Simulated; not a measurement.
# V4Hf2, a composed functional: a self-consistent calculation at fixed positions

Program: an electronic-structure code (development build), plane waves with its own PAW datasets. The cell matches entry 1537905 of the Crystallography Open Database, at 1.001 times its volume per atom.

## Input

Lengths are in Å, energies in eV and positions fractional. Keys for the starting density, mixing and convergence are left out.

```yaml
crystal:
  lattice:
    - [0.0, 3.707572, 3.707572]
    - [3.707572, 0.0, 3.707572]
    - [3.707572, 3.707572, 0.0]
  atoms:
    - { symbol: V, position: [0.625, 0.625, 0.625] }
    - { symbol: V, position: [0.125, 0.625, 0.625] }
    - { symbol: V, position: [0.625, 0.625, 0.125] }
    - { symbol: V, position: [0.625, 0.125, 0.625] }
    - { symbol: Hf, position: [0.0, 0.0, 0.0] }
    - { symbol: Hf, position: [0.25, 0.25, 0.25] }
kpoints:
  mp_grid: { grid: [3, 3, 3], shift: [0, 0, 0] }
magnetization:
  spin_polarized: false
scf:
  occupations: { method: fermi_dirac }
hamiltonian:
  pseudopotentials: { kind: paw }
  xc: { exchange: pbe, correlation: pbe, exx: { coeff: 0.087 } }
basis:
  ecutwfc: 420
```

## Result

The hybrid ran on the mesh above. Its free energy and density were then corrected to a 4×4×4 mesh, by adding the change that a PBE run showed between the two meshes.

- Free energy: -43088.5092 eV per cell, -7181.4182 eV per atom (its zero depends on the PAW datasets)
- Valence electrons: 104
- k-points at the start of the run: 4
- Spin: not polarised

Electrons near each atom are the smooth valence density's integral over a sphere (radii in Å: V 1.40, Hf 1.40). The spheres may overlap, only waves up to 11 Å⁻¹ are summed, and the values aren't ionic charges.

| Atom | Electrons |
|---|---|
| V 1 | 12.37 |
| V 2 | 12.37 |
| V 3 | 12.37 |
| V 4 | 12.37 |
| Hf 5 | 23.95 |
| Hf 6 | 23.95 |

Long-wave Fourier components of the smooth valence density, as its integral over the cell times exp(-iG·r), in electrons:

| h k l | d, Å | Re | Im |
|---|---|---|---|
| 1 1 1 | 4.281 | 6.39 | 6.39 |
| 0 0 1 | 4.281 | 6.39 | -6.39 |
| 0 1 0 | 4.281 | 6.39 | -6.39 |
| 1 0 0 | 4.281 | 6.39 | -6.39 |
| 1 2 1 | 2.622 | 31.5 | 0.00 |
| 2 1 1 | 2.622 | 31.5 | 0.00 |
| 0 1 -1 | 2.622 | 31.5 | 0.00 |
| 1 0 -1 | 2.622 | 31.5 | 0.00 |
| 1 1 2 | 2.622 | 31.5 | 0.00 |
| 1 -1 0 | 2.622 | 31.5 | 0.00 |
| 0 1 2 | 2.236 | 22.7 | 22.7 |
| 0 2 1 | 2.236 | 22.7 | 22.7 |
| 1 0 2 | 2.236 | 22.7 | 22.7 |
| 2 0 1 | 2.236 | 22.7 | 22.7 |

This state isn't known to be the ground state.
